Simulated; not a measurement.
# Yb2N2, LDA +U: a self-consistent calculation at fixed positions

Program: an electronic-structure code (development build), plane waves with its own PAW datasets. The cell is a known structure type with other elements put in, at an estimated volume. It was generated, and needn't be a real material.

## Input

Lengths are in Å, energies in eV and positions fractional. Keys for the starting density, mixing and convergence are left out.

```yaml
crystal:
  lattice:
    - [4.70381889, 2.35190945, 2.35190945]
    - [2.35190945, 4.70381889, 2.35190945]
    - [2.35190945, 2.35190945, 4.70381889]
  atoms:
    - { symbol: Yb, position: [0.0, 0.0, 0.0], spin: 1.0 }
    - { symbol: Yb, position: [0.5, 0.5, 0.5], spin: -1.0 }
    - { symbol: "N", position: [0.25, 0.25, 0.25] }
    - { symbol: "N", position: [0.75, 0.75, 0.75] }
kpoints:
  mp_grid: { grid: [6, 6, 6], shift: [0.0, 0.0, 0.0] }
magnetization:
  spin_polarized: true
scf:
  occupations: { method: fermi_dirac, width: 0.0555 }
hamiltonian:
  pseudopotentials: { kind: paw }
  xc: lda
  hubbard:
    projectors: all-electron-ortho-atomic
    sites: [{ species: Yb, l: f, u_eff: 2.23 }]
basis:
  ecutwfc: 420
```

## Result

- Free energy: -27873.6741 eV per cell, -6968.4185 eV per atom (its zero depends on the PAW datasets)
- Energy extrapolated to zero smearing: -27873.6484 eV per cell
- Valence electrons: 58
- k-points at the start of the run: 32
- Spin: collinear
- Total spin moment of the cell: about -0.7 μB

Electrons near each atom are the smooth valence density's integral over a sphere (radii in Å: Yb 1.40, N 1.02). The spheres may overlap, only waves up to 11 Å⁻¹ are summed, and the values aren't ionic charges. The spin moments are the program's own, from other spheres that don't overlap.

| Atom | Electrons | Spin moment, μB |
|---|---|---|
| Yb 1 | 22.41 | -0.05 |
| Yb 2 | 22.37 | -0.61 |
| N 3 | 4.84 | -0.03 |
| N 4 | 4.84 | -0.03 |

Long-wave Fourier components of the smooth valence density, as its integral over the cell times exp(-iG·r), in electrons:

| h k l | d, Å | Re | Im |
|---|---|---|---|
| 1 1 1 | 5.431 | 0.03 | 0.00 |
| 0 0 1 | 2.837 | 0.04 | 0.00 |
| 0 1 0 | 2.837 | 0.04 | 0.00 |
| 1 0 0 | 2.837 | 0.04 | 0.00 |
| 2 2 2 | 2.716 | 24.5 | 0.00 |
| 0 1 1 | 2.716 | 24.5 | 0.00 |
| 1 0 1 | 2.716 | 24.5 | 0.00 |
| 1 1 0 | 2.716 | 24.5 | 0.00 |
| 1 1 2 | 2.352 | 33.0 | 0.00 |
| 1 2 1 | 2.352 | 33.0 | 0.00 |
| 2 1 1 | 2.352 | 33.0 | 0.00 |
| 2 2 1 | 2.158 | 0.03 | 0.00 |
| 1 2 2 | 2.158 | 0.03 | 0.00 |
| 2 1 2 | 2.158 | 0.03 | 0.00 |

A later search on this cell and these settings reached a lower state, so the state above isn't the ground state.
